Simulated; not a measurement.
# SmO6C3H3, PBE: a self-consistent calculation at fixed positions

Program: an electronic-structure code (development build), plane waves with its own PAW datasets. The cell is strained, with displaced atoms. It was generated, and needn't be a real material.

## Input

Lengths are in Å, energies in eV and positions fractional. Keys for the starting density, mixing and convergence are left out.

```yaml
crystal:
  lattice:
    - [5.476778, 2.893864, 1.364472]
    - [-5.641853, 3.135514, 1.464988]
    - [0.126737, -5.884804, 1.086444]
  atoms:
    - { symbol: Sm, position: [0.824855, 0.80865, 0.805832] }
    - { symbol: O, position: [0.911531, 0.528949, 0.92454] }
    - { symbol: O, position: [0.961962, 0.952192, 0.550096] }
    - { symbol: O, position: [0.565494, 0.961101, 0.971437] }
    - { symbol: O, position: [0.264873, 0.534151, 0.277758] }
    - { symbol: O, position: [0.262525, 0.266004, 0.495749] }
    - { symbol: O, position: [0.514005, 0.248033, 0.256401] }
    - { symbol: C, position: [0.208892, 0.67116, 0.218934] }
    - { symbol: C, position: [0.251511, 0.236979, 0.70777] }
    - { symbol: C, position: [0.742031, 0.27116, 0.269714] }
    - { symbol: H, position: [0.50817, 0.012059, 0.47738] }
    - { symbol: H, position: [0.482168, 0.484842, 0.008467] }
    - { symbol: H, position: [0.00456, 0.501426, 0.515716] }
kpoints:
  mp_grid: { grid: [5, 5, 5], shift: [0.0, 0.5, 0.5] }
magnetization:
  spin_polarized: false
scf:
  occupations: { method: fermi_dirac }
  lower_state_search: "off"
hamiltonian:
  pseudopotentials: { kind: paw }
  xc: pbe
basis:
  ecutwfc: 420
```

## Result

- Free energy: -12446.0745 eV per cell, -957.3903 eV per atom (its zero depends on the PAW datasets)
- Energy extrapolated to zero smearing: -12445.7036 eV per cell
- Valence electrons: 67
- k-points at the start of the run: 63
- Spin: not polarised

Electrons near each atom are the smooth valence density's integral over a sphere (radii in Å: Sm 1.40, O 0.95, C 1.06, H 0.66). The spheres may overlap, only waves up to 11 Å⁻¹ are summed, and the values aren't ionic charges.

| Atom | Electrons |
|---|---|
| Sm 1 | 13.59 |
| O 2 | 5.82 |
| O 3 | 5.94 |
| O 4 | 5.88 |
| O 5 | 5.97 |
| O 6 | 5.82 |
| O 7 | 5.87 |
| C 8 | 5.14 |
| C 9 | 5.10 |
| C 10 | 5.24 |
| H 11 | 0.69 |
| H 12 | 0.91 |
| H 13 | 1.03 |

Long-wave Fourier components of the smooth valence density, as its integral over the cell times exp(-iG·r), in electrons:

| h k l | d, Å | Re | Im |
|---|---|---|---|
| 1 -1 0 | 5.554 | 10.1 | -2.02 |
| 0 1 -1 | 5.321 | 11.4 | 0.37 |
| 1 0 -1 | 5.129 | 10.6 | -0.26 |
| 0 1 0 | 3.689 | 1.04 | 1.36 |
| 1 0 0 | 3.631 | 2.95 | 2.88 |
| 0 0 1 | 3.483 | 0.79 | 1.53 |
| 1 -2 1 | 3.203 | -4.97 | -1.50 |
| 2 -1 -1 | 3.078 | -4.87 | -0.25 |
| 1 1 -1 | 3.045 | -10.8 | 12.3 |
| 1 1 -2 | 2.958 | -4.27 | -1.83 |
| 1 -1 1 | 2.955 | -8.49 | 13.5 |
| 1 -1 -1 | 2.947 | -12.4 | -14.5 |
| 2 -2 0 | 2.777 | 16.7 | -2.53 |
| 0 2 -1 | 2.720 | 13.0 | -0.09 |

This state isn't known to be the ground state.
